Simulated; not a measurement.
# MgSbCu, r2SCAN: a self-consistent calculation at fixed positions

Program: an electronic-structure code (development build), plane waves with its own PAW datasets. The cell is a crystal's, with a point defect. It was generated, and needn't be a real material.

## Input

Lengths are in Å, energies in eV and positions fractional. Keys for the starting density, mixing and convergence are left out.

```yaml
crystal:
  lattice:
    - [0.117444, 2.947574, 2.901348]
    - [3.075882, 0.000716, 3.018076]
    - [3.072944, 3.061365, 0.003654]
  atoms:
    - { symbol: Mg, position: [0.003934, 0.007027, 0.980597] }
    - { symbol: Sb, position: [0.515153, 0.545075, 0.542491] }
    - { symbol: Cu, position: [0.247411, 0.283956, 0.233269] }
kpoints:
  mp_grid: { grid: [5, 5, 5], shift: [0.0, 0.5, 0.5] }
magnetization:
  spin_polarized: false
scf:
  occupations: { method: fermi_dirac }
  lower_state_search: "off"
hamiltonian:
  pseudopotentials: { kind: paw }
  xc: r2scan
basis:
  ecutwfc: 500
```

## Result

- Free energy: -15057.1361 eV per cell, -5019.0454 eV per atom (its zero depends on the PAW datasets)
- Energy extrapolated to zero smearing: -15057.1322 eV per cell
- Valence electrons: 44
- k-points at the start of the run: 63
- Spin: not polarised

Electrons near each atom are the smooth valence density's integral over a sphere (radii in Å: Mg 1.40, Sb 1.40, Cu 1.40). The spheres may overlap, only waves up to 11 Å⁻¹ are summed, and the values aren't ionic charges.

| Atom | Electrons |
|---|---|
| Mg 1 | 9.19 |
| Sb 2 | 13.45 |
| Cu 3 | 19.02 |

Long-wave Fourier components of the smooth valence density, as the integral over the cell of the density times exp(-iG·r), in electrons:

| h k l | d, Å | Re | Im |
|---|---|---|---|
| 0 1 0 | 3.501 | -5.41 | -12.7 |
| 1 1 1 | 3.499 | 0.96 | 21.9 |
| 0 0 1 | 3.494 | -0.56 | -11.9 |
| 1 0 0 | 3.321 | -1.99 | -14.5 |
| 0 1 1 | 3.012 | 0.14 | -2.53 |
| 1 0 1 | 3.001 | 0.89 | -4.23 |
| 1 1 0 | 2.954 | 0.97 | -0.87 |
| 1 1 2 | 2.169 | 21.9 | -3.80 |
| 1 2 1 | 2.154 | 21.3 | -8.61 |
| 0 1 -1 | 2.148 | 23.6 | -4.85 |
| 1 -1 0 | 2.085 | 23.3 | 3.92 |
| 1 0 -1 | 2.067 | 23.3 | -0.86 |
| 2 1 1 | 2.065 | 21.9 | -4.76 |
| 1 2 2 | 1.847 | 1.43 | -4.75 |

This state isn't known to be the ground state.
